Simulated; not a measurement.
# Nb2O4Na2, PBE: a self-consistent calculation at fixed positions

Program: an electronic-structure code (development build), plane waves with its own PAW datasets. The cell matches entry 1542166 of the Crystallography Open Database, at 0.987 times its volume per atom.

## Input

Lengths are in Å, energies in eV and positions fractional. Keys for the starting density, mixing and convergence are left out.

```yaml
crystal:
  lattice:
    - [2.941725, 0.0, 0.0]
    - [-1.470863, 2.547613, 0.0]
    - [0.0, 0.0, 11.594677]
  atoms:
    - { symbol: Nb, position: [0.6667, 0.3333, 0.25], spin: 1, spin_axis: [-0.41918, 0.30393, 0.85552] }
    - { symbol: Nb, position: [0.3334, 0.6667, 0.75], spin: 1, spin_axis: [-0.10788, 0.83693, -0.53657] }
    - { symbol: O, position: [0.3333, 0.6667, 0.1418] }
    - { symbol: O, position: [0.6666, 0.3333, 0.6418] }
    - { symbol: O, position: [0.3333, 0.6667, 0.3582] }
    - { symbol: O, position: [0.6667, 0.3334, 0.8582] }
    - { symbol: Na, position: [0.0, 0.0, 0.0] }
    - { symbol: Na, position: [0.0, 0.0, 0.5] }
kpoints:
  mp_grid: { grid: [7, 7, 2], shift: [0.0, 0.0, 0.0] }
magnetization:
  noncollinear: true
  spin_orbit: false
scf:
  occupations: { method: fermi_dirac, width: 0.0198 }
hamiltonian:
  pseudopotentials: { kind: paw }
  xc: pbe
basis:
  ecutwfc: 420
```

## Result

- Free energy: -14354.8607 eV per cell, -1794.3576 eV per atom (its zero depends on the PAW datasets)
- Energy extrapolated to zero smearing: -14354.8607 eV per cell
- Valence electrons: 68
- k-points at the start of the run: 50
- Spin: spinor wavefunctions, with every site's spin moment under 0.01 μB

Electrons near each atom are the smooth valence density's integral over a sphere (radii in Å: Nb 1.40, O 0.95, Na 1.40). The spheres may overlap, only waves up to 11 Å⁻¹ are summed, and the values aren't ionic charges.

| Atom | Electrons |
|---|---|
| Nb 1 | 11.91 |
| Nb 2 | 11.91 |
| O 3 | 5.78 |
| O 4 | 5.77 |
| O 5 | 5.77 |
| O 6 | 5.78 |
| Na 7 | 8.53 |
| Na 8 | 8.53 |

Long-wave Fourier components of the smooth valence density, as its integral over the cell times exp(-iG·r), in electrons:

| h k l | d, Å | Re | Im |
|---|---|---|---|
| 0 0 2 | 5.797 | -9.87 | 0.00 |
| 0 0 4 | 2.899 | 10.2 | 0.00 |
| 0 1 0 | 2.548 | -0.96 | 0.00 |
| 1 -1 0 | 2.548 | -0.96 | 0.00 |
| 1 0 0 | 2.548 | -0.96 | 0.00 |
| 0 1 1 | 2.488 | 1.19 | 0.00 |
| 0 1 -1 | 2.488 | -1.19 | 0.00 |
| 1 -1 1 | 2.488 | 1.19 | 0.01 |
| 1 -1 -1 | 2.488 | -1.19 | -0.01 |
| 1 0 1 | 2.488 | -1.19 | 0.00 |
| 1 0 -1 | 2.488 | 1.19 | 0.01 |
| 0 1 2 | 2.332 | 18.0 | 0.00 |
| 0 1 -2 | 2.332 | 18.0 | 0.00 |
| 1 -1 2 | 2.332 | 18.0 | 0.00 |

This state isn't known to be the ground state.
